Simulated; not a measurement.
# Ni2K2Te2, PBEsol: a self-consistent calculation at fixed positions

Program: an electronic-structure code (development build), plane waves with its own PAW datasets. The cell is a known structure type with other elements put in, then strained and with its atoms displaced. It was generated, and needn't be a real material.

## Input

Lengths are in Å, energies in eV and positions fractional. Keys for the starting density, mixing and convergence are left out.

```yaml
crystal:
  lattice:
    - [2.123184, 3.981899, -0.107753]
    - [-2.037143, 3.932224, -0.02559]
    - [-0.172318, -0.161461, 9.34121]
  atoms:
    - { symbol: Ni, position: [0.343856, 0.32923, 0.251482], spin: 2, spin_axis: [-0.04842, -0.32894, -0.94311] }
    - { symbol: Ni, position: [0.653666, 0.669513, 0.746318], spin: 2, spin_axis: [0.91514, -0.25684, -0.31073] }
    - { symbol: K, position: [0.993007, 0.996543, 0.994179] }
    - { symbol: K, position: [2.1e-05, 0.002329, 0.498891] }
    - { symbol: Te, position: [0.342714, 0.306647, 0.746994] }
    - { symbol: Te, position: [0.676887, 0.660343, 0.246956] }
kpoints:
  mp_grid: { grid: [5, 5, 2], shift: [0.0, 0.5, 0.0] }
magnetization:
  noncollinear: true
  spin_orbit: false
scf:
  occupations: { method: fermi_dirac }
hamiltonian:
  pseudopotentials: { kind: paw }
  xc: pbesol
basis:
  ecutwfc: 420
```

## Result

- Free energy: -28446.9779 eV per cell, -4741.1630 eV per atom (its zero depends on the PAW datasets)
- Energy extrapolated to zero smearing: -28446.8816 eV per cell
- Valence electrons: 86
- k-points at the start of the run: 26
- Spin: spinor wavefunctions
- Total spin moment of the cell: about (0.0, 0.0, 0.0) μB

Electrons near each atom are the smooth valence density's integral over a sphere (radii in Å: Ni 1.38, K 1.40, Te 1.40). The spheres may overlap, only waves up to 11 Å⁻¹ are summed, and the values aren't ionic charges. The spin moments are the program's own, under a smooth weight round each atom that overlaps its neighbours', so an atom can show some of a neighbour's spin and they needn't add up to the total.

| Atom | Electrons | Spin moment (x, y, z), μB |
|---|---|---|
| Ni 1 | 17.56 | 0.00, 0.00, -0.01 |
| Ni 2 | 17.60 | 0.01, 0.00, 0.00 |
| K 3 | 7.87 | 0.00, 0.00, 0.00 |
| K 4 | 7.87 | 0.00, 0.00, 0.00 |
| Te 5 | 14.28 | 0.00, 0.00, 0.00 |
| Te 6 | 14.26 | 0.00, 0.00, 0.00 |

Long-wave Fourier components of the smooth valence density, as its integral over the cell times exp(-iG·r), in electrons:

| h k l | d, Å | Re | Im |
|---|---|---|---|
| 0 0 1 | 9.332 | -0.57 | 0.24 |
| 0 0 2 | 4.666 | -43.3 | -0.80 |
| 1 1 0 | 3.955 | -14.3 | -0.39 |
| 1 0 0 | 3.713 | -15.8 | 0.80 |
| 1 1 -1 | 3.686 | -7.91 | 0.60 |
| 0 1 0 | 3.647 | -12.1 | -1.01 |
| 1 1 1 | 3.598 | 8.41 | 0.03 |
| 1 0 -1 | 3.510 | 5.94 | 1.60 |
| 0 1 1 | 3.417 | -6.54 | 2.40 |
| 1 0 1 | 3.393 | -5.55 | -0.71 |
| 0 1 -1 | 3.377 | 6.94 | -1.62 |
| 0 0 3 | 3.111 | 1.30 | 0.48 |
| 1 1 -2 | 3.068 | 34.2 | -0.17 |
| 1 0 -2 | 2.978 | 33.8 | -1.22 |

This state isn't known to be the ground state.
